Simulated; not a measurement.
# Na2As4Cu2, r2SCAN +U: a self-consistent calculation at fixed positions

Program: an electronic-structure code (development build), plane waves with its own PAW datasets. The cell is a known structure type with other elements put in, at an estimated volume. It was generated, and needn't be a real material.

## Input

Lengths are in Å, energies in eV and positions fractional. Keys for the starting density, mixing and convergence are left out.

```yaml
crystal:
  lattice:
    - [3.839205, 0.0, 0.0]
    - [0.0, 3.839205, 0.0]
    - [0.0, 0.0, 9.740464]
  atoms:
    - { symbol: Na, position: [0.25, 0.25, 0.23632] }
    - { symbol: Na, position: [0.75, 0.75, 0.76368] }
    - { symbol: As, position: [0.75, 0.25, 0.0] }
    - { symbol: As, position: [0.25, 0.75, 0.0] }
    - { symbol: As, position: [0.75, 0.75, 0.33565] }
    - { symbol: As, position: [0.25, 0.25, 0.66435] }
    - { symbol: Cu, position: [0.75, 0.25, 0.5] }
    - { symbol: Cu, position: [0.25, 0.75, 0.5] }
kpoints:
  mp_grid: { grid: [5, 5, 2], shift: [0.0, 0.0, 0.5] }
magnetization:
  spin_polarized: false
scf:
  occupations: { method: fermi_dirac }
  lower_state_search: "off"
hamiltonian:
  pseudopotentials: { kind: paw }
  xc: r2scan
  hubbard:
    projectors: all-electron-ortho-atomic
    sites: [{ species: Cu, l: d, u_eff: 5.44 }]
basis:
  ecutwfc: 500
```

## Result

- Free energy: -35697.4564 eV per cell, -4462.1820 eV per atom (its zero depends on the PAW datasets)
- Energy extrapolated to zero smearing: -35697.3764 eV per cell
- Valence electrons: 116
- k-points at the start of the run: 6
- Spin: not polarised

Electrons near each atom are the smooth valence density's integral over a sphere (radii in Å: Na 1.40, As 1.40, Cu 1.40). The spheres may overlap, only waves up to 11 Å⁻¹ are summed, and the values aren't ionic charges.

| Atom | Electrons |
|---|---|
| Na 1 | 8.42 |
| Na 2 | 8.42 |
| As 3 | 13.90 |
| As 4 | 13.90 |
| As 5 | 14.09 |
| As 6 | 14.09 |
| Cu 7 | 18.72 |
| Cu 8 | 18.72 |

Eigenvalues of the Hubbard occupation matrices (for one spin):

- Cu 7 3d: 0.97 0.97 0.98 0.99 0.99
- Cu 8 3d: 0.97 0.97 0.98 0.99 0.99

Long-wave Fourier components of the smooth valence density, as its integral over the cell times exp(-iG·r), in electrons:

| h k l | d, Å | Re | Im |
|---|---|---|---|
| 0 0 1 | 9.741 | -21.5 | 0.00 |
| 0 0 2 | 4.870 | 31.8 | 0.00 |
| 0 1 1 | 3.572 | 5.00 | 0.00 |
| 0 1 -1 | 3.572 | -5.00 | 0.00 |
| 1 0 1 | 3.572 | 5.00 | 0.00 |
| 1 0 -1 | 3.572 | -5.00 | 0.00 |
| 0 0 3 | 3.247 | 8.32 | 0.00 |
| 0 1 2 | 3.015 | -20.0 | 0.00 |
| 0 1 -2 | 3.015 | 20.0 | 0.00 |
| 1 0 2 | 3.015 | -20.0 | 0.00 |
| 1 0 -2 | 3.015 | 20.0 | 0.00 |
| 1 1 0 | 2.715 | 15.2 | 0.00 |
| 1 -1 0 | 2.715 | -15.2 | 0.00 |
| 1 1 1 | 2.615 | -0.88 | 0.00 |

This state isn't known to be the ground state.
